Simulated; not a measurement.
# Na4Ag2Sb2, a composed functional: a self-consistent calculation at fixed positions

Program: an electronic-structure code (development build), plane waves with its own PAW datasets. The cell is disordered. It was generated, and needn't be a real material.

## Input

Lengths are in Å, energies in eV and positions fractional. Keys for the starting density, mixing and convergence are left out.

```yaml
crystal:
  lattice:
    - [5.684216, 0.165469, -0.501465]
    - [0.794115, 6.371524, -0.308157]
    - [-0.179285, -0.010528, 6.480027]
  atoms:
    - { symbol: Na, position: [0.626296, 0.73504, 0.77982] }
    - { symbol: Na, position: [0.882534, 0.842326, 0.319359] }
    - { symbol: Na, position: [0.081065, 0.98245, 0.787829] }
    - { symbol: Na, position: [0.963729, 0.318588, 0.211384] }
    - { symbol: Ag, position: [0.482392, 0.154343, 0.077043] }
    - { symbol: Ag, position: [0.434244, 0.388176, 0.48386] }
    - { symbol: Sb, position: [0.146375, 0.497466, 0.836504] }
    - { symbol: Sb, position: [0.384393, 0.72594, 0.180099] }
kpoints:
  mp_grid: { grid: [3, 3, 3], shift: [0.0, 0.5, 0.5] }
magnetization:
  spin_polarized: false
scf:
  occupations: { method: fermi_dirac, width: 0.0188 }
  lower_state_search: "off"
hamiltonian:
  pseudopotentials: { kind: paw }
  xc: { exchange: r2scan, correlation: pbe }
basis:
  ecutwfc: 500
```

## Result

- Free energy: -34159.4732 eV per cell, -4269.9342 eV per atom (its zero depends on the PAW datasets)
- Energy extrapolated to zero smearing: -34159.4719 eV per cell
- Valence electrons: 104
- k-points at the start of the run: 14
- Spin: not polarised

Electrons near each atom are the smooth valence density's integral over a sphere (radii in Å: Na 1.40, Ag 1.40, Sb 1.40). The spheres may overlap, only waves up to 11 Å⁻¹ are summed, and the values aren't ionic charges.

| Atom | Electrons |
|---|---|
| Na 1 | 8.25 |
| Na 2 | 8.25 |
| Na 3 | 8.23 |
| Na 4 | 8.23 |
| Ag 5 | 17.96 |
| Ag 6 | 17.92 |
| Sb 7 | 13.08 |
| Sb 8 | 13.07 |

Long-wave Fourier components of the smooth valence density, as the integral over the cell of the density times exp(-iG·r), in electrons:

| h k l | d, Å | Re | Im |
|---|---|---|---|
| 0 0 1 | 6.435 | 12.6 | -9.85 |
| 0 1 0 | 6.346 | -10.2 | -4.17 |
| 1 0 0 | 5.606 | -18.9 | -18.1 |
| 0 1 -1 | 4.601 | 17.9 | 6.36 |
| 1 1 0 | 4.556 | -2.27 | 19.1 |
| 1 0 -1 | 4.474 | -3.60 | -16.4 |
| 0 1 1 | 4.440 | 6.49 | -4.74 |
| 1 0 1 | 4.016 | 4.45 | 6.24 |
| 1 1 -1 | 3.936 | -15.1 | -3.40 |
| 1 -1 0 | 3.918 | 8.99 | 4.56 |
| 1 1 1 | 3.534 | -12.3 | -12.7 |
| 1 -1 -1 | 3.429 | -23.7 | -7.72 |
| 1 -1 1 | 3.269 | -26.8 | 12.7 |
| 0 0 2 | 3.218 | -12.8 | 0.59 |

This state isn't known to be the ground state.
